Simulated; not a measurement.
# Ni2Mn2O8, a composed functional +U: a self-consistent calculation at fixed positions

Program: an electronic-structure code (development build), plane waves with its own PAW datasets. The cell is a known structure type with other elements put in, at an estimated volume. It was generated, and needn't be a real material.

## Input

Lengths are in Å, energies in eV and positions fractional. Keys for the starting density, mixing and convergence are left out.

```yaml
crystal:
  lattice:
    - [0.0, 3.67746629, 0.0]
    - [5.94878524, -1.83873314, 0.0]
    - [1.93145957, 0.0, -6.08874291]
  atoms:
    - { symbol: Ni, position: [0.1947, 0.3894, 0.1998] }
    - { symbol: Ni, position: [0.8053, 0.6106, 0.8002] }
    - { symbol: Mn, position: [0.1026, 0.2052, 0.7678] }
    - { symbol: Mn, position: [0.8974, 0.7948, 0.2322] }
    - { symbol: O, position: [0.263, 0.526, 0.857] }
    - { symbol: O, position: [0.737, 0.474, 0.143] }
    - { symbol: O, position: [0.36, 0.72, 0.202] }
    - { symbol: O, position: [0.64, 0.28, 0.798] }
    - { symbol: O, position: [0.059, 0.118, 0.133] }
    - { symbol: O, position: [0.941, 0.882, 0.867] }
    - { symbol: O, position: [0.137, 0.274, 0.488] }
    - { symbol: O, position: [0.863, 0.726, 0.512] }
kpoints:
  mp_grid: { grid: [5, 3, 3], shift: [0.0, 0.0, 0.5] }
magnetization:
  spin_polarized: false
scf:
  occupations: { method: fermi_dirac }
  lower_state_search: "off"
hamiltonian:
  pseudopotentials: { kind: paw }
  xc: { exchange: { rpw86: 0.12, pbe: 0.88 }, correlation: pbe }
  hubbard:
    projectors: all-electron-ortho-atomic
    sites:
      - { species: Mn, l: d, u_eff: 3.01 }
      - { species: Ni, l: d, u_eff: 5.5 }
basis:
  ecutwfc: 420
```

## Result

- Free energy: -24012.5362 eV per cell, -2001.0447 eV per atom (its zero depends on the PAW datasets)
- Energy extrapolated to zero smearing: -24012.3661 eV per cell
- Valence electrons: 114
- k-points at the start of the run: 23
- Spin: not polarised

Electrons near each atom are the smooth valence density's integral over a sphere (radii in Å: Ni 1.38, Mn 1.40, O 0.95). The spheres may overlap, only waves up to 11 Å⁻¹ are summed, and the values aren't ionic charges.

| Atom | Electrons |
|---|---|
| Ni 1 | 18.93 |
| Ni 2 | 18.93 |
| Mn 3 | 15.76 |
| Mn 4 | 15.76 |
| O 5 | 5.59 |
| O 6 | 5.59 |
| O 7 | 5.61 |
| O 8 | 5.61 |
| O 9 | 5.64 |
| O 10 | 5.64 |
| O 11 | 5.66 |
| O 12 | 5.66 |

Eigenvalues of the Hubbard occupation matrices (for one spin):

- Ni 1 3d: 0.55 0.65 0.97 0.98 0.98
- Ni 2 3d: 0.55 0.65 0.97 0.98 0.98
- Mn 3 3d: 0.35 0.41 0.48 0.57 0.81
- Mn 4 3d: 0.35 0.41 0.48 0.57 0.81

Long-wave Fourier components of the smooth valence density, as its integral over the cell times exp(-iG·r), in electrons:

| h k l | d, Å | Re | Im |
|---|---|---|---|
| 0 0 1 | 6.089 | 19.8 | 0.00 |
| 0 1 0 | 5.670 | -24.1 | 0.00 |
| 0 1 1 | 4.965 | 0.36 | 0.00 |
| 0 1 -1 | 3.637 | -12.6 | 0.00 |
| 1 0 0 | 3.498 | 35.6 | 0.00 |
| 1 -1 0 | 3.498 | 35.6 | 0.00 |
| 1 0 1 | 3.163 | -12.2 | 0.00 |
| 1 -1 -1 | 3.163 | -12.2 | 0.00 |
| 0 1 2 | 3.101 | 5.54 | 0.00 |
| 0 0 2 | 3.044 | -43.3 | 0.00 |
| 0 2 1 | 2.932 | 39.4 | 0.00 |
| 1 0 -1 | 2.918 | 16.4 | 0.00 |
| 1 -1 1 | 2.918 | 16.4 | 0.00 |
| 0 2 0 | 2.835 | -19.2 | 0.00 |

This state isn't known to be the ground state.
